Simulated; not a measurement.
# F6DyCs2Li, PBE: a self-consistent calculation at fixed positions

Program: an electronic-structure code (development build), plane waves with its own PAW datasets. The cell is a known structure type with other elements put in, at an estimated volume. It was generated, and needn't be a real material.

## Input

Lengths are in Å, energies in eV and positions fractional. Keys for the starting density, mixing and convergence are left out.

```yaml
crystal:
  lattice:
    - [0.0, 4.46816413, 4.46816413]
    - [4.46816413, 0.0, 4.46816413]
    - [4.46816413, 4.46816413, 0.0]
  atoms:
    - { symbol: F, position: [0.75, 0.25, 0.25] }
    - { symbol: F, position: [0.25, 0.75, 0.25] }
    - { symbol: F, position: [0.25, 0.75, 0.75] }
    - { symbol: F, position: [0.75, 0.25, 0.75] }
    - { symbol: F, position: [0.25, 0.25, 0.75] }
    - { symbol: F, position: [0.75, 0.75, 0.25] }
    - { symbol: Dy, position: [0.0, 0.0, 0.0], spin: 5.0 }
    - { symbol: Cs, position: [0.25, 0.25, 0.25] }
    - { symbol: Cs, position: [0.75, 0.75, 0.75] }
    - { symbol: Li, position: [0.5, 0.5, 0.5] }
kpoints:
  mp_grid: { grid: [4, 4, 4], shift: [0.0, 0.0, 0.0] }
magnetization:
  spin_polarized: true
scf:
  occupations: { method: methfessel_paxton, width: 0.0856 }
hamiltonian:
  pseudopotentials: { kind: paw }
  xc: pbe
basis:
  ecutwfc: 420
```

## Result

- Free energy: -27017.6175 eV per cell, -2701.7617 eV per atom (its zero depends on the PAW datasets)
- Energy extrapolated to zero smearing: -27017.6175 eV per cell
- Valence electrons: 83
- k-points at the start of the run: 36 (the crystal's symmetry wasn't imposed)
- Spin: collinear
- Total spin moment of the cell: about 5.0 μB

Electrons near each atom are the smooth valence density's integral over a sphere (radii in Å: F 0.96, Dy 1.40, Cs 1.40, Li 1.40). The spheres may overlap, only waves up to 11 Å⁻¹ are summed, and the values aren't ionic charges. The spin moments are the program's own, from other spheres that don't overlap.

| Atom | Electrons | Spin moment, μB |
|---|---|---|
| F 1 | 6.70 | 0.01 |
| F 2 | 6.70 | 0.01 |
| F 3 | 6.70 | 0.01 |
| F 4 | 6.70 | 0.01 |
| F 5 | 6.70 | 0.01 |
| F 6 | 6.70 | 0.01 |
| Dy 7 | 17.83 | 4.85 |
| Cs 8 | 6.70 | 0.00 |
| Cs 9 | 6.70 | 0.00 |
| Li 10 | 2.61 | 0.00 |

Long-wave Fourier components of the smooth valence density, as its integral over the cell times exp(-iG·r), in electrons:

| h k l | d, Å | Re | Im |
|---|---|---|---|
| 1 1 1 | 5.159 | 14.0 | 0.00 |
| 0 0 1 | 5.159 | 14.0 | 0.00 |
| 0 1 0 | 5.159 | 14.0 | 0.00 |
| 1 0 0 | 5.159 | 14.0 | 0.00 |
| 0 1 1 | 4.468 | 19.9 | 0.00 |
| 1 0 1 | 4.468 | 19.9 | 0.00 |
| 1 1 0 | 4.468 | 19.9 | 0.00 |
| 1 1 2 | 3.159 | 10.1 | 0.00 |
| 1 -1 0 | 3.159 | 10.1 | 0.00 |
| 0 1 -1 | 3.159 | 10.1 | 0.00 |
| 1 0 -1 | 3.159 | 10.1 | 0.00 |
| 1 2 1 | 3.159 | 10.1 | 0.00 |
| 2 1 1 | 3.159 | 10.1 | 0.00 |
| 0 2 1 | 2.694 | 9.87 | 0.00 |

This state isn't known to be the ground state. An open f shell has many self-consistent states, and a run often ends in a higher one.
